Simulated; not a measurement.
# Cs2Nd2Zn2S6, r2SCAN: a self-consistent calculation at fixed positions

Program: an electronic-structure code (development build), plane waves with its own PAW datasets. The cell is a known structure type with other elements put in, then strained and with its atoms displaced. It was generated, and needn't be a real material.

## Input

Lengths are in Å, energies in eV and positions fractional. Keys for the starting density, mixing and convergence are left out.

```yaml
crystal:
  lattice:
    - [4.213734, -0.02349, 0.050907]
    - [2.150651, -7.693452, -0.004159]
    - [-0.135127, -0.04217, -10.956966]
  atoms:
    - { symbol: Cs, position: [0.743579, 0.521409, 0.743555] }
    - { symbol: Cs, position: [0.238723, 0.491008, 0.244832] }
    - { symbol: Nd, position: [0.985038, 0.001853, 0.009608] }
    - { symbol: Nd, position: [0.984336, 0.00533, 0.496594] }
    - { symbol: Zn, position: [0.46392, 0.069436, 0.746609] }
    - { symbol: Zn, position: [0.558412, 0.911032, 0.252884] }
    - { symbol: S, position: [0.380662, 0.250129, 0.940494] }
    - { symbol: S, position: [0.630199, 0.75206, 0.433814] }
    - { symbol: S, position: [0.636867, 0.738521, 0.061189] }
    - { symbol: S, position: [0.375228, 0.252418, 0.560097] }
    - { symbol: S, position: [0.047367, 0.888609, 0.745456] }
    - { symbol: S, position: [0.930679, 0.107504, 0.242787] }
kpoints:
  mp_grid: { grid: [5, 3, 2], shift: [0.0, 0.0, 0.0] }
magnetization:
  spin_polarized: false
scf:
  occupations: { method: gaussian, width: 0.0131 }
hamiltonian:
  pseudopotentials: { kind: paw }
  xc: r2scan
basis:
  ecutwfc: 500
```

## Result

- Free energy: -38162.2243 eV per cell, -3180.1854 eV per atom (its zero depends on the PAW datasets)
- Energy extrapolated to zero smearing: -38162.2225 eV per cell
- Valence electrons: 106
- k-points at the start of the run: 16
- Spin: not polarised

Electrons near each atom are the smooth valence density's integral over a sphere (radii in Å: Cs 1.40, Nd 1.40, Zn 1.40, S 1.32). The spheres may overlap, only waves up to 11 Å⁻¹ are summed, and the values aren't ionic charges.

| Atom | Electrons |
|---|---|
| Cs 1 | 6.69 |
| Cs 2 | 6.69 |
| Nd 3 | 11.41 |
| Nd 4 | 11.40 |
| Zn 5 | 11.10 |
| Zn 6 | 11.20 |
| S 7 | 5.27 |
| S 8 | 5.32 |
| S 9 | 5.28 |
| S 10 | 5.29 |
| S 11 | 5.33 |
| S 12 | 5.37 |

Long-wave Fourier components of the smooth valence density, as its integral over the cell times exp(-iG·r), in electrons:

| h k l | d, Å | Re | Im |
|---|---|---|---|
| 0 0 1 | 10.954 | -0.35 | -1.31 |
| 0 1 0 | 7.681 | 36.9 | 1.31 |
| 0 1 1 | 6.313 | 9.74 | -0.23 |
| 0 1 -1 | 6.266 | -10.9 | 0.23 |
| 0 0 2 | 5.477 | -7.83 | -2.34 |
| 0 1 2 | 4.476 | 4.44 | -2.58 |
| 0 1 -2 | 4.443 | 5.61 | -2.04 |
| 1 1 0 | 4.074 | -6.08 | 2.40 |
| 1 0 0 | 4.051 | -4.37 | 3.91 |
| 1 1 -1 | 3.846 | 1.73 | 0.74 |
| 0 2 0 | 3.841 | 22.1 | -0.48 |
| 1 0 -1 | 3.831 | -3.03 | 1.34 |
| 1 1 1 | 3.792 | -0.72 | -0.18 |
| 1 0 1 | 3.768 | 3.84 | -1.42 |

This state isn't known to be the ground state.
